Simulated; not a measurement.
# Sr2F2Bi2S4, PBEsol: a self-consistent calculation at fixed positions

Program: an electronic-structure code (development build), plane waves with its own PAW datasets. The cell is strained, with displaced atoms. It was generated, and needn't be a real material. It carries a charge of -1 e.

## Input

Lengths are in Å, energies in eV and positions fractional. Keys for the starting density, mixing and convergence are left out.

```yaml
crystal:
  lattice:
    - [4.205818, -0.002903, -0.015725]
    - [-0.002903, 4.191386, -0.021232]
    - [-0.053255, -0.071905, 14.034876]
  atoms:
    - { symbol: Sr, position: [0.260439, 0.216894, 0.104225] }
    - { symbol: Sr, position: [0.743603, 0.740486, 0.89987] }
    - { symbol: F, position: [0.760568, 0.223973, 0.99971] }
    - { symbol: F, position: [0.249771, 0.710402, 0.993111], spin: 1.0 }
    - { symbol: Bi, position: [0.232114, 0.218591, 0.624523] }
    - { symbol: Bi, position: [0.745318, 0.73735, 0.376685] }
    - { symbol: S, position: [0.24943, 0.217195, 0.368089] }
    - { symbol: S, position: [0.766143, 0.746755, 0.616847] }
    - { symbol: S, position: [0.260115, 0.268722, 0.803695] }
    - { symbol: S, position: [0.769357, 0.728663, 0.182157] }
kpoints:
  mp_grid: { grid: [4, 4, 2], shift: [0.5, 0.5, 0.5] }
magnetization:
  spin_polarized: true
scf:
  occupations: { method: fermi_dirac, width: 0.0289 }
hamiltonian:
  pseudopotentials: { kind: paw }
  xc: pbesol
basis:
  ecutwfc: 420
total_charge: -1.0
```

## Result

- Free energy: -36613.5641 eV per cell, -3661.3564 eV per atom (its zero depends on the PAW datasets)
- Energy extrapolated to zero smearing: -36613.5615 eV per cell
- Valence electrons: 89
- k-points at the start of the run: 16
- Spin: collinear
- Total spin moment of the cell: about 0.0 μB

Electrons near each atom are the smooth valence density's integral over a sphere (radii in Å: Sr 1.40, F 0.96, Bi 1.40, S 1.32). The spheres may overlap, only waves up to 11 Å⁻¹ are summed, and the values aren't ionic charges. The spin moments are the program's own, from other spheres that don't overlap.

| Atom | Electrons | Spin moment, μB |
|---|---|---|
| Sr 1 | 8.01 | 0.00 |
| Sr 2 | 8.03 | 0.00 |
| F 3 | 6.70 | 0.00 |
| F 4 | 6.70 | 0.00 |
| Bi 5 | 12.72 | 0.09 |
| Bi 6 | 12.64 | -0.13 |
| S 7 | 5.17 | -0.05 |
| S 8 | 5.18 | 0.04 |
| S 9 | 5.32 | 0.01 |
| S 10 | 5.27 | -0.01 |

Long-wave Fourier components of the smooth valence density, as the integral over the cell of the density times exp(-iG·r), in electrons:

| h k l | d, Å | Re | Im |
|---|---|---|---|
| 0 0 1 | 14.034 | 4.64 | -0.02 |
| 0 0 2 | 7.017 | 11.0 | -0.21 |
| 0 0 3 | 4.678 | 21.3 | 0.66 |
| 1 0 0 | 4.206 | 1.27 | 0.01 |
| 0 1 0 | 4.191 | 1.32 | 0.26 |
| 1 0 -1 | 4.037 | -9.72 | -0.58 |
| 0 1 -1 | 4.027 | -9.78 | -0.35 |
| 1 0 1 | 4.020 | 7.96 | 0.77 |
| 0 1 1 | 4.005 | 6.80 | 0.24 |
| 1 0 -2 | 3.619 | 17.3 | 3.47 |
| 0 1 -2 | 3.615 | 18.2 | 4.64 |
| 1 0 2 | 3.595 | -16.9 | -0.45 |
| 0 1 2 | 3.582 | -17.6 | -1.87 |
| 0 0 4 | 3.509 | -21.8 | 0.63 |

This state isn't known to be the ground state.
